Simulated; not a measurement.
# CsO2Cu3, a composed functional: a self-consistent calculation at fixed positions

Program: an electronic-structure code (development build), plane waves with its own PAW datasets. The cell is strained, with displaced atoms. It was generated, and needn't be a real material.

## Input

Lengths are in Å, energies in eV and positions fractional. Keys for the starting density, mixing and convergence are left out.

```yaml
crystal:
  lattice:
    - [2.520734, 4.572705, -0.023886]
    - [-2.694044, 4.672766, 0.045438]
    - [-0.071859, 0.012899, 5.427342]
  atoms:
    - { symbol: Cs, position: [0.987276, 0.012795, 0.513226] }
    - { symbol: O, position: [0.336156, 0.307258, 0.187342] }
    - { symbol: O, position: [0.682247, 0.651621, 0.816002] }
    - { symbol: Cu, position: [0.512515, 0.033953, 0.983923], spin: 1.0 }
    - { symbol: Cu, position: [0.513175, 0.499606, 0.01451], spin: 1.0 }
    - { symbol: Cu, position: [0.985766, 0.51906, 0.997882], spin: 1.0 }
kpoints:
  mp_grid: { grid: [2, 2, 2], shift: [0, 0, 0] }
magnetization:
  spin_polarized: true
scf:
  occupations: { method: fermi_dirac }
hamiltonian:
  pseudopotentials: { kind: paw }
  xc: { exchange: pbe, correlation: pbe, exx: { coeff: 0.117 } }
basis:
  ecutwfc: 420
```

## Result

The hybrid ran on the mesh above. Its free energy and density were then corrected to a 4×4×4 mesh, by adding the change that a PBE run showed between the two meshes.

- Free energy: -26680.3019 eV per cell, -4446.7170 eV per atom (its zero depends on the PAW datasets)
- Valence electrons: 78
- k-points at the start of the run: 8
- Spin: collinear, with every site's spin moment under 0.01 μB

Electrons near each atom are the smooth valence density's integral over a sphere (radii in Å: Cs 1.40, O 0.95, Cu 1.40). The spheres may overlap, only waves up to 11 Å⁻¹ are summed, and the values aren't ionic charges.

| Atom | Electrons |
|---|---|
| Cs 1 | 6.69 |
| O 2 | 5.74 |
| O 3 | 5.78 |
| Cu 4 | 19.25 |
| Cu 5 | 18.98 |
| Cu 6 | 19.67 |

Long-wave Fourier components of the smooth valence density, as the integral over the cell of the density times exp(-iG·r), in electrons:

| h k l | d, Å | Re | Im |
|---|---|---|---|
| 0 0 1 | 5.426 | 50.0 | 0.87 |
| 1 1 0 | 4.620 | -16.7 | 3.56 |
| 0 1 0 | 4.614 | -16.7 | -2.69 |
| 1 0 0 | 4.467 | -16.3 | 4.89 |
| 0 1 1 | 3.560 | -29.2 | 0.75 |
| 1 1 1 | 3.525 | -14.0 | 1.25 |
| 1 1 -1 | 3.511 | -27.7 | 5.66 |
| 1 0 -1 | 3.484 | -12.9 | 2.91 |
| 0 1 -1 | 3.472 | -13.7 | -3.32 |
| 1 0 1 | 3.414 | -28.5 | 4.57 |
| 0 0 2 | 2.713 | 37.6 | 0.38 |
| 1 2 0 | 2.697 | -1.87 | 7.17 |
| 2 1 0 | 2.609 | -4.24 | -3.23 |
| 1 -1 0 | 2.605 | -3.24 | -6.99 |

This state isn't known to be the ground state.
